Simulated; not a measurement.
# Os3Mg3Ce3, PBE: a self-consistent calculation at fixed positions

Program: an electronic-structure code (development build), plane waves with its own PAW datasets. The cell is a known structure type with other elements put in, then strained and with its atoms displaced. It was generated, and needn't be a real material.

## Input

Lengths are in Å, energies in eV and positions fractional. Keys for the starting density, mixing and convergence are left out.

```yaml
crystal:
  lattice:
    - [3.649674, 6.406931, 0.055276]
    - [-3.64763, 6.405751, -0.023601]
    - [0.047659, 0.01105, 4.407479]
  atoms:
    - { symbol: Os, position: [0.004799, 0.994429, 0.040362] }
    - { symbol: Os, position: [0.328886, 0.327277, 0.511532] }
    - { symbol: Os, position: [0.653044, 0.656996, 0.504203] }
    - { symbol: Mg, position: [0.76106, 0.241473, 0.495625] }
    - { symbol: Mg, position: [0.244016, 0.995997, 0.517928] }
    - { symbol: Mg, position: [0.993197, 0.765236, 0.541934] }
    - { symbol: Ce, position: [0.423195, 0.587877, 0.012836] }
    - { symbol: Ce, position: [0.575819, 0.00746, 0.988139] }
    - { symbol: Ce, position: [0.010967, 0.410894, 0.010208] }
kpoints:
  mp_grid: { grid: [3, 3, 4], shift: [0.5, 0.5, 0.5] }
magnetization:
  spin_polarized: true
scf:
  occupations: { method: fermi_dirac }
hamiltonian:
  pseudopotentials: { kind: paw }
  xc: pbe
basis:
  ecutwfc: 420
```

## Result

- Free energy: -59652.0651 eV per cell, -6628.0072 eV per atom (its zero depends on the PAW datasets)
- Energy extrapolated to zero smearing: -59651.8173 eV per cell
- Valence electrons: 114
- k-points at the start of the run: 18
- Spin: collinear, with every site's spin moment under 0.01 μB

Electrons near each atom are the smooth valence density's integral over a sphere (radii in Å: Os 1.40, Mg 1.40, Ce 1.40). The spheres may overlap, only waves up to 11 Å⁻¹ are summed, and the values aren't ionic charges.

| Atom | Electrons |
|---|---|
| Os 1 | 14.75 |
| Os 2 | 14.72 |
| Os 3 | 14.73 |
| Mg 4 | 9.14 |
| Mg 5 | 9.16 |
| Mg 6 | 9.08 |
| Ce 7 | 9.36 |
| Ce 8 | 9.33 |
| Ce 9 | 9.34 |

Long-wave Fourier components of the smooth valence density, as its integral over the cell times exp(-iG·r), in electrons:

| h k l | d, Å | Re | Im |
|---|---|---|---|
| 1 1 0 | 6.406 | 4.10 | -1.88 |
| 1 0 0 | 6.341 | 2.01 | -1.62 |
| 0 1 0 | 6.340 | 3.56 | -0.52 |
| 0 0 1 | 4.407 | -14.9 | 0.46 |
| 2 1 0 | 3.686 | 17.6 | 7.87 |
| 1 2 0 | 3.685 | 18.8 | 1.82 |
| 1 0 1 | 3.655 | 9.87 | -2.11 |
| 1 -1 0 | 3.648 | 18.8 | -3.65 |
| 0 1 -1 | 3.646 | 10.1 | 1.70 |
| 1 1 1 | 3.639 | 5.43 | -2.63 |
| 1 1 -1 | 3.622 | 9.33 | 5.10 |
| 0 1 1 | 3.591 | 6.80 | -0.36 |
| 1 0 -1 | 3.583 | 7.87 | 1.09 |
| 2 2 0 | 3.203 | 2.07 | -3.52 |

This state isn't known to be the ground state. An open f shell has many self-consistent states, and a run often ends in a higher one.
